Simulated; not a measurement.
# AgCd2Au, revPBE: a self-consistent calculation at fixed positions

Program: an electronic-structure code (development build), plane waves with its own PAW datasets. The cell is strained, with displaced atoms. It was generated, and needn't be a real material.

## Input

Lengths are in Å, energies in eV and positions fractional. Keys for the starting density, mixing and convergence are left out.

```yaml
crystal:
  lattice:
    - [0.007489, 3.355846, 3.331432]
    - [3.350828, 0.011483, 3.327437]
    - [3.349117, 3.35014, 0.013194]
  atoms:
    - { symbol: Ag, position: [0.002366, 0.991418, 0.012415] }
    - { symbol: Cd, position: [0.236055, 0.251665, 0.257944] }
    - { symbol: Cd, position: [0.765002, 0.764716, 0.740686] }
    - { symbol: Au, position: [0.487322, 0.506349, 0.507664] }
kpoints:
  mp_grid: { grid: [5, 5, 5], shift: [0.5, 0.5, 0.0] }
magnetization:
  spin_polarized: false
scf:
  occupations: { method: fermi_dirac, width: 0.0833 }
hamiltonian:
  pseudopotentials: { kind: paw }
  xc: revpbe
basis:
  ecutwfc: 420
```

## Result

- Free energy: -37276.6561 eV per cell, -9319.1640 eV per atom (its zero depends on the PAW datasets)
- Energy extrapolated to zero smearing: -37276.6408 eV per cell
- Valence electrons: 78
- k-points at the start of the run: 63
- Spin: not polarised

Electrons near each atom are the smooth valence density's integral over a sphere (radii in Å: Ag 1.40, Cd 1.40, Au 1.40). The spheres may overlap, only waves up to 11 Å⁻¹ are summed, and the values aren't ionic charges.

| Atom | Electrons |
|---|---|
| Ag 1 | 18.08 |
| Cd 2 | 18.79 |
| Cd 3 | 18.80 |
| Au 4 | 17.85 |

Long-wave Fourier components of the smooth valence density, as its integral over the cell times exp(-iG·r), in electrons:

| h k l | d, Å | Re | Im |
|---|---|---|---|
| 1 1 1 | 3.868 | -1.81 | -0.33 |
| 1 0 0 | 3.856 | 3.47 | -1.35 |
| 0 1 0 | 3.850 | 1.87 | 1.29 |
| 0 0 1 | 3.847 | -1.09 | -0.47 |
| 1 0 1 | 3.347 | -2.44 | -0.89 |
| 0 1 1 | 3.346 | -2.41 | -0.10 |
| 1 1 0 | 3.323 | -2.14 | 2.60 |
| 1 1 2 | 2.369 | 41.3 | -2.73 |
| 1 -1 0 | 2.365 | 41.2 | 1.44 |
| 2 1 1 | 2.364 | 41.0 | -1.08 |
| 1 2 1 | 2.361 | 41.0 | -2.52 |
| 1 0 -1 | 2.355 | 40.9 | 1.62 |
| 0 1 -1 | 2.352 | 40.9 | 0.19 |
| 2 1 2 | 2.021 | 3.40 | -1.40 |

This state isn't known to be the ground state.
